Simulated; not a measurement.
# Ce6C3B2Br3, PBE: a self-consistent calculation at fixed positions

Program: an electronic-structure code (development build), plane waves with its own PAW datasets. The cell is disordered. It was generated, and needn't be a real material.

## Input

Lengths are in Å, energies in eV and positions fractional. Keys for the starting density, mixing and convergence are left out.

```yaml
crystal:
  lattice:
    - [7.032381, -1.464636, -1.245131]
    - [0.466732, 6.582082, -0.047643]
    - [-0.24444, 1.029932, 6.938849]
  atoms:
    - { symbol: Ce, position: [0.525319, 0.132775, 0.953478] }
    - { symbol: Ce, position: [0.884397, 0.523484, 0.701572] }
    - { symbol: Ce, position: [0.37093, 0.621292, 0.853847] }
    - { symbol: Ce, position: [0.124658, 0.061377, 0.446778] }
    - { symbol: C, position: [0.749997, 0.874792, 0.744775] }
    - { symbol: B, position: [0.269519, 0.260827, 0.132947] }
    - { symbol: B, position: [0.926488, 0.157208, 0.06305] }
    - { symbol: Br, position: [0.53756, 0.0243, 0.510975] }
    - { symbol: Br, position: [0.107511, 0.150143, 0.845199] }
    - { symbol: Br, position: [0.561134, 0.394399, 0.280324] }
    - { symbol: Ce, position: [0.245831, 0.589624, 0.351922] }
    - { symbol: Ce, position: [0.812088, 0.743835, 0.135692] }
    - { symbol: C, position: [0.123763, 0.827538, 0.977027] }
    - { symbol: C, position: [0.463762, 0.314114, 0.580352] }
kpoints:
  mp_grid: { grid: [3, 3, 3], shift: [0.5, 0.5, 0.5] }
magnetization:
  spin_polarized: false
scf:
  occupations: { method: fermi_dirac, width: 0.0455 }
  lower_state_search: "off"
hamiltonian:
  pseudopotentials: { kind: paw }
  xc: pbe
basis:
  ecutwfc: 420
```

## Result

- Free energy: -48855.8273 eV per cell, -3489.7019 eV per atom (its zero depends on the PAW datasets)
- Energy extrapolated to zero smearing: -48855.6913 eV per cell
- Valence electrons: 111
- k-points at the start of the run: 14
- Spin: not polarised

Electrons near each atom are the smooth valence density's integral over a sphere (radii in Å: Ce 1.40, C 1.06, B 1.15, Br 1.40). The spheres may overlap, only waves up to 11 Å⁻¹ are summed, and the values aren't ionic charges.

| Atom | Electrons |
|---|---|
| Ce 1 | 9.37 |
| Ce 2 | 9.25 |
| Ce 3 | 9.37 |
| Ce 4 | 9.37 |
| C 5 | 3.29 |
| B 6 | 2.54 |
| B 7 | 2.38 |
| Br 8 | 6.17 |
| Br 9 | 6.30 |
| Br 10 | 6.30 |
| Ce 11 | 9.36 |
| Ce 12 | 9.39 |
| C 13 | 3.34 |
| C 14 | 3.45 |

Long-wave Fourier components of the smooth valence density, as its integral over the cell times exp(-iG·r), in electrons:

| h k l | d, Å | Re | Im |
|---|---|---|---|
| 1 0 0 | 7.054 | -3.66 | -8.07 |
| 0 0 1 | 6.786 | 4.68 | 3.92 |
| 0 1 0 | 6.502 | -1.00 | 0.68 |
| 1 0 -1 | 5.529 | 1.27 | 6.13 |
| 1 -1 0 | 5.047 | 7.16 | -7.11 |
| 0 1 1 | 4.977 | 3.33 | 4.93 |
| 1 -1 -1 | 4.619 | 4.24 | 9.05 |
| 1 1 0 | 4.553 | -2.15 | 9.09 |
| 0 1 -1 | 4.456 | 0.90 | 3.40 |
| 1 0 1 | 4.432 | -4.46 | 5.37 |
| 1 1 -1 | 3.897 | -6.85 | 8.84 |
| 1 1 1 | 3.675 | 5.18 | -1.01 |
| 1 -1 1 | 3.650 | -0.53 | -5.44 |
| 2 0 0 | 3.527 | 1.51 | 0.28 |

This state isn't known to be the ground state.
